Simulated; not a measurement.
# V2F4, LDA +U: a self-consistent calculation at fixed positions

Program: an electronic-structure code (development build), plane waves with its own PAW datasets. The cell is a known structure type with other elements put in, at an estimated volume. It was generated, and needn't be a real material.

## Input

Lengths are in Å, energies in eV and positions fractional. Keys for the starting density, mixing and convergence are left out.

```yaml
crystal:
  lattice:
    - [5.01477612, 0.0, 0.0]
    - [0.0, 5.01477612, 0.0]
    - [0.0, 0.0, 3.29647149]
  atoms:
    - { symbol: V, position: [0.0, 0.0, 0.0], spin: 3.0 }
    - { symbol: V, position: [0.5, 0.5, 0.5], spin: 3.0 }
    - { symbol: F, position: [0.304, 0.304, 0.0] }
    - { symbol: F, position: [0.696, 0.696, 0.0] }
    - { symbol: F, position: [0.804, 0.196, 0.5] }
    - { symbol: F, position: [0.196, 0.804, 0.5] }
kpoints:
  mp_grid: { grid: [4, 4, 6], shift: [0.0, 0.0, 0.5] }
magnetization:
  spin_polarized: true
scf:
  occupations: { method: fermi_dirac, width: 0.0789 }
hamiltonian:
  pseudopotentials: { kind: paw }
  xc: lda
  hubbard:
    projectors: all-electron-ortho-atomic
    sites: [{ species: V, l: d, u_eff: 2.33 }]
basis:
  ecutwfc: 420
```

## Result

- Free energy: -8896.6683 eV per cell, -1482.7781 eV per atom (its zero depends on the PAW datasets)
- Energy extrapolated to zero smearing: -8896.6683 eV per cell
- Valence electrons: 54
- k-points at the start of the run: 18
- Spin: collinear
- Total spin moment of the cell: about 6.0 μB

Electrons near each atom are the smooth valence density's integral over a sphere (radii in Å: V 1.40, F 0.96). The spheres may overlap, only waves up to 11 Å⁻¹ are summed, and the values aren't ionic charges. The spin moments are the program's own, from other spheres that don't overlap.

| Atom | Electrons | Spin moment, μB |
|---|---|---|
| V 1 | 11.95 | 2.32 |
| V 2 | 11.95 | 2.32 |
| F 3 | 6.69 | 0.01 |
| F 4 | 6.69 | 0.01 |
| F 5 | 6.69 | 0.01 |
| F 6 | 6.69 | 0.01 |

Long-wave Fourier components of the smooth valence density, as its integral over the cell times exp(-iG·r), in electrons:

| h k l | d, Å | Re | Im |
|---|---|---|---|
| 1 1 0 | 3.546 | 20.9 | 0.00 |
| 1 -1 0 | 3.546 | 20.9 | 0.00 |
| 0 1 1 | 2.755 | 8.79 | 0.00 |
| 0 1 -1 | 2.755 | 8.79 | 0.00 |
| 1 0 1 | 2.755 | 8.79 | 0.00 |
| 1 0 -1 | 2.755 | 8.79 | 0.00 |
| 0 2 0 | 2.507 | -0.51 | 0.00 |
| 2 0 0 | 2.507 | -0.51 | 0.00 |
| 1 1 1 | 2.414 | -16.8 | 0.00 |
| 1 1 -1 | 2.414 | -16.8 | 0.00 |
| 1 -1 1 | 2.414 | 16.8 | 0.00 |
| 1 -1 -1 | 2.414 | 16.8 | 0.00 |
| 1 2 0 | 2.243 | 10.5 | 0.00 |
| 1 -2 0 | 2.243 | -10.5 | 0.00 |

This state isn't known to be the ground state.
